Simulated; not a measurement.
# Na2S4Sb2, PBE: a self-consistent calculation at fixed positions

Program: an electronic-structure code (development build), plane waves with its own PAW datasets. The cell matches entry 1530128 of the Crystallography Open Database, at 1.043 times its volume per atom.

## Input

Lengths are in Å, energies in eV and positions fractional. Keys for the starting density, mixing and convergence are left out.

```yaml
crystal:
  lattice:
    - [5.910151, 0.0, 0.0]
    - [-0.00722, 5.907109, 0.0]
    - [-2.758625, -2.764213, 5.724034]
  atoms:
    - { symbol: Na, position: [0.3684, 0.6338, 0.7495] }
    - { symbol: Na, position: [0.6316, 0.3662, 0.2505] }
    - { symbol: S, position: [0.3091, 0.1319, 0.7399] }
    - { symbol: S, position: [0.6909, 0.8681, 0.2601] }
    - { symbol: Sb, position: [0.10271, 0.89721, 0.25] }
    - { symbol: Sb, position: [0.89729, 0.10279, 0.75] }
    - { symbol: S, position: [0.1319, 0.3093, 0.2406] }
    - { symbol: S, position: [0.8681, 0.6907, 0.7594] }
kpoints:
  mp_grid: { grid: [4, 4, 3], shift: [0.0, 0.5, 0.0] }
magnetization:
  spin_polarized: false
scf:
  occupations: { method: gaussian, width: 0.0819 }
  lower_state_search: "off"
hamiltonian:
  pseudopotentials: { kind: paw }
  xc: pbe
basis:
  ecutwfc: 420
```

## Result

- Free energy: -19555.5941 eV per cell, -2444.4493 eV per atom (its zero depends on the PAW datasets)
- Energy extrapolated to zero smearing: -19555.5941 eV per cell
- Valence electrons: 72
- k-points at the start of the run: 24
- Spin: not polarised

Electrons near each atom are the smooth valence density's integral over a sphere (radii in Å: Na 1.40, S 1.32, Sb 1.40). The spheres may overlap, only waves up to 11 Å⁻¹ are summed, and the values aren't ionic charges.

| Atom | Electrons |
|---|---|
| Na 1 | 8.22 |
| Na 2 | 8.22 |
| S 3 | 5.30 |
| S 4 | 5.30 |
| Sb 5 | 12.96 |
| Sb 6 | 12.96 |
| S 7 | 5.30 |
| S 8 | 5.30 |

Long-wave Fourier components of the smooth valence density, as the integral over the cell of the density times exp(-iG·r), in electrons:

| h k l | d, Å | Re | Im |
|---|---|---|---|
| 0 0 1 | 5.724 | -0.09 | 0.00 |
| 1 0 0 | 5.323 | 11.7 | 0.00 |
| 0 1 0 | 5.319 | 11.8 | 0.00 |
| 1 0 -1 | 5.179 | 1.73 | 0.00 |
| 0 1 -1 | 5.178 | -1.54 | 0.00 |
| 1 -1 0 | 4.181 | 11.6 | 0.00 |
| 1 1 -1 | 4.171 | -0.24 | 0.00 |
| 1 1 0 | 3.449 | 21.3 | 0.00 |
| 1 -1 1 | 3.377 | -21.0 | 0.00 |
| 1 -1 -1 | 3.375 | 21.0 | 0.00 |
| 1 1 -2 | 3.298 | -20.7 | 0.00 |
| 1 0 1 | 3.256 | 0.39 | 0.00 |
| 0 1 1 | 3.254 | -0.46 | 0.00 |
| 0 1 -2 | 3.158 | -6.23 | 0.00 |

This state isn't known to be the ground state.
